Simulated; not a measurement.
# CdNi3NKAlF4, r2SCAN: a self-consistent calculation at fixed positions

Program: an electronic-structure code (development build), plane waves with its own PAW datasets. The cell is a stack of two films. It was generated, and needn't be a real material.

## Input

Lengths are in Å, energies in eV and positions fractional. Keys for the starting density, mixing and convergence are left out.

```yaml
crystal:
  lattice:
    - [3.827045, -0.003476, -0.012999]
    - [-0.004222, 4.639428, -0.008897]
    - [-0.03182, -0.017928, 9.406658]
  atoms:
    - { symbol: Cd, position: [0.133495, 0.714303, 0.093175] }
    - { symbol: Ni, position: [0.676793, 0.490258, 0.279554], spin: 2.0 }
    - { symbol: Ni, position: [0.696732, 0.952647, 0.279404], spin: 2.0 }
    - { symbol: Ni, position: [0.166352, 0.201833, 0.08592], spin: 2.0 }
    - { symbol: "N", position: [0.683436, 0.200977, 0.07846] }
    - { symbol: K, position: [0.60377, 0.071453, 0.601978] }
    - { symbol: Al, position: [0.074838, 0.568538, 0.875606] }
    - { symbol: F, position: [0.597536, 0.593949, 0.86885] }
    - { symbol: F, position: [0.097014, 0.081772, 0.866162] }
    - { symbol: F, position: [0.104238, 0.589132, 0.5023] }
    - { symbol: F, position: [0.098114, 0.563661, 0.713969] }
kpoints:
  mp_grid: { grid: [5, 4, 2], shift: [0.5, 0.0, 0.0] }
magnetization:
  spin_polarized: true
scf:
  occupations: { method: fermi_dirac, width: 0.0257 }
hamiltonian:
  pseudopotentials: { kind: paw }
  xc: r2scan
basis:
  ecutwfc: 500
```

## Result

- Free energy: -31507.8328 eV per cell, -2864.3484 eV per atom (its zero depends on the PAW datasets)
- Energy extrapolated to zero smearing: -31507.8304 eV per cell
- Valence electrons: 119
- k-points at the start of the run: 22
- Spin: collinear
- Total spin moment of the cell: about 0.7 μB

Electrons near each atom are the smooth valence density's integral over a sphere (radii in Å: Cd 1.40, Ni 1.38, N 1.02, K 1.40, Al 1.40, F 0.96). The spheres may overlap, only waves up to 11 Å⁻¹ are summed, and the values aren't ionic charges. The spin moments are the program's own, from other spheres that don't overlap.

| Atom | Electrons | Spin moment, μB |
|---|---|---|
| Cd 1 | 19.18 | -0.02 |
| Ni 2 | 17.34 | 1.00 |
| Ni 3 | 17.46 | 0.83 |
| Ni 4 | 18.29 | -0.48 |
| N 5 | 4.66 | -0.32 |
| K 6 | 7.80 | 0.00 |
| Al 7 | 4.54 | -0.01 |
| F 8 | 6.80 | -0.01 |
| F 9 | 6.71 | 0.00 |
| F 10 | 6.62 | -0.01 |
| F 11 | 6.89 | 0.00 |

Long-wave Fourier components of the smooth valence density, as its integral over the cell times exp(-iG·r), in electrons:

| h k l | d, Å | Re | Im |
|---|---|---|---|
| 0 0 1 | 9.406 | 24.5 | -32.3 |
| 0 0 2 | 4.703 | -11.8 | -16.9 |
| 0 1 0 | 4.639 | -4.70 | 4.77 |
| 0 1 -1 | 4.167 | 2.25 | -1.71 |
| 0 1 1 | 4.154 | 5.08 | -7.80 |
| 1 0 0 | 3.827 | 10.6 | 2.54 |
| 1 0 -1 | 3.553 | -3.36 | -25.5 |
| 1 0 1 | 3.537 | 30.3 | -15.3 |
| 0 1 -2 | 3.309 | 7.80 | -1.06 |
| 0 1 2 | 3.297 | -2.10 | -9.86 |
| 0 0 3 | 3.135 | 2.06 | 0.60 |
| 1 0 -2 | 2.978 | 39.1 | -15.7 |
| 1 0 2 | 2.959 | -9.48 | -45.2 |
| 1 -1 0 | 2.955 | -2.27 | -0.64 |

This state isn't known to be the ground state.
